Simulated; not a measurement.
# Yb2S2Pb, a composed functional: a self-consistent calculation at fixed positions

Program: an electronic-structure code (development build), plane waves with its own PAW datasets. The cell is a known structure type with other elements put in, at an estimated volume. It was generated, and needn't be a real material.

## Input

Lengths are in Å, energies in eV and positions fractional. Keys for the starting density, mixing and convergence are left out.

```yaml
crystal:
  lattice:
    - [4.39433331, 0.0, 0.0]
    - [-2.19716715, 3.8056078, 0.0]
    - [0.0, 0.0, 7.33443684]
  atoms:
    - { symbol: Yb, position: [0.3333, 0.6667, 0.26589] }
    - { symbol: Yb, position: [0.6667, 0.3333, 0.73411] }
    - { symbol: S, position: [0.3333, 0.6667, 0.63633] }
    - { symbol: S, position: [0.6667, 0.3333, 0.36367] }
    - { symbol: Pb, position: [0.0, 0.0, 0.0] }
kpoints:
  mp_grid: { grid: [5, 5, 3], shift: [0.0, 0.0, 0.5] }
magnetization:
  spin_polarized: false
scf:
  occupations: { method: fermi_dirac }
  lower_state_search: standard
hamiltonian:
  pseudopotentials: { kind: paw }
  xc: { exchange: r2scan, correlation: pbe }
basis:
  ecutwfc: 500
```

## Result

- Free energy: -41344.5612 eV per cell, -8268.9122 eV per atom (its zero depends on the PAW datasets)
- Energy extrapolated to zero smearing: -41344.4500 eV per cell
- Valence electrons: 74
- k-points at the start of the run: 24
- Spin: not polarised

Electrons near each atom are the smooth valence density's integral over a sphere (radii in Å: Yb 1.40, S 1.32, Pb 1.40). The spheres may overlap, only waves up to 11 Å⁻¹ are summed, and the values aren't ionic charges.

| Atom | Electrons |
|---|---|
| Yb 1 | 22.10 |
| Yb 2 | 22.10 |
| S 3 | 5.50 |
| S 4 | 5.50 |
| Pb 5 | 12.08 |

Long-wave Fourier components of the smooth valence density, as its integral over the cell times exp(-iG·r), in electrons:

| h k l | d, Å | Re | Im |
|---|---|---|---|
| 0 0 1 | 7.334 | 1.02 | 0.00 |
| 1 0 0 | 3.806 | -13.0 | 0.00 |
| 0 1 0 | 3.806 | -13.0 | 0.00 |
| 1 -1 0 | 3.806 | -13.1 | 0.00 |
| 0 0 2 | 3.667 | -27.7 | 0.00 |
| 1 0 1 | 3.378 | -13.7 | 0.00 |
| 1 0 -1 | 3.378 | 38.1 | 0.00 |
| 0 1 1 | 3.378 | 38.1 | 0.00 |
| 0 1 -1 | 3.378 | -13.7 | 0.00 |
| 1 -1 1 | 3.378 | 38.1 | 0.00 |
| 1 -1 -1 | 3.378 | -13.7 | 0.00 |
| 0 1 2 | 2.641 | 20.0 | 0.00 |
| 0 1 -2 | 2.641 | 23.3 | 0.00 |
| 1 0 2 | 2.641 | 23.3 | 0.00 |

This state isn't known to be the ground state.
